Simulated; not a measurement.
# B2YRh3, a composed functional: a self-consistent calculation at fixed positions

Program: an electronic-structure code (development build), plane waves with its own PAW datasets. The cell is a known structure type with other elements put in, then strained and with its atoms displaced. It was generated, and needn't be a real material.

## Input

Lengths are in Å, energies in eV and positions fractional. Keys for the starting density, mixing and convergence are left out.

```yaml
crystal:
  lattice:
    - [5.377895, 0.005072, -0.000225]
    - [-2.684555, 4.652462, 0.000932]
    - [-0.000136, 0.000572, 3.244457]
  atoms:
    - { symbol: B, position: [0.320964, 0.675523, 0.992677] }
    - { symbol: B, position: [0.658316, 0.350165, 0.99972] }
    - { symbol: "Y", position: [0.97736, 0.99934, 0.039835] }
    - { symbol: Rh, position: [0.517791, 0.008343, 0.497286] }
    - { symbol: Rh, position: [0.494125, 0.509222, 0.488873] }
    - { symbol: Rh, position: [0.022375, 0.520299, 0.517069] }
kpoints:
  mp_grid: { grid: [4, 4, 6], shift: [0.5, 0.0, 0.5] }
magnetization:
  spin_polarized: false
scf:
  occupations: { method: fermi_dirac }
  lower_state_search: "off"
hamiltonian:
  pseudopotentials: { kind: paw }
  xc: { exchange: pbe, correlation: pbe }
basis:
  ecutwfc: 420
```

## Result

- Free energy: -23373.1668 eV per cell, -3895.5278 eV per atom (its zero depends on the PAW datasets)
- Energy extrapolated to zero smearing: -23373.1261 eV per cell
- Valence electrons: 68
- k-points at the start of the run: 48
- Spin: not polarised

Electrons near each atom are the smooth valence density's integral over a sphere (radii in Å: B 1.15, Y 1.40, Rh 1.40). The spheres may overlap, only waves up to 11 Å⁻¹ are summed, and the values aren't ionic charges.

| Atom | Electrons |
|---|---|
| B 1 | 3.01 |
| B 2 | 2.82 |
| Y 3 | 8.91 |
| Rh 4 | 16.58 |
| Rh 5 | 16.62 |
| Rh 6 | 16.63 |

Long-wave Fourier components of the smooth valence density, as its integral over the cell times exp(-iG·r), in electrons:

| h k l | d, Å | Re | Im |
|---|---|---|---|
| 1 0 0 | 4.661 | -8.36 | 0.05 |
| 0 1 0 | 4.655 | -8.26 | 2.07 |
| 1 -1 0 | 4.653 | -8.34 | 3.09 |
| 0 0 1 | 3.244 | -25.5 | -1.12 |
| 1 1 0 | 2.690 | -2.65 | 4.64 |
| 2 -1 0 | 2.689 | -3.25 | 0.35 |
| 1 -2 0 | 2.686 | -3.14 | 0.81 |
| 1 0 1 | 2.663 | 13.2 | 1.90 |
| 1 0 -1 | 2.663 | 12.5 | 0.42 |
| 0 1 1 | 2.662 | 12.5 | -2.82 |
| 1 -1 -1 | 2.662 | 12.7 | 1.55 |
| 0 1 -1 | 2.661 | 12.8 | 0.52 |
| 1 -1 1 | 2.661 | 13.0 | -3.85 |
| 2 0 0 | 2.330 | 26.8 | -2.61 |

This state isn't known to be the ground state.
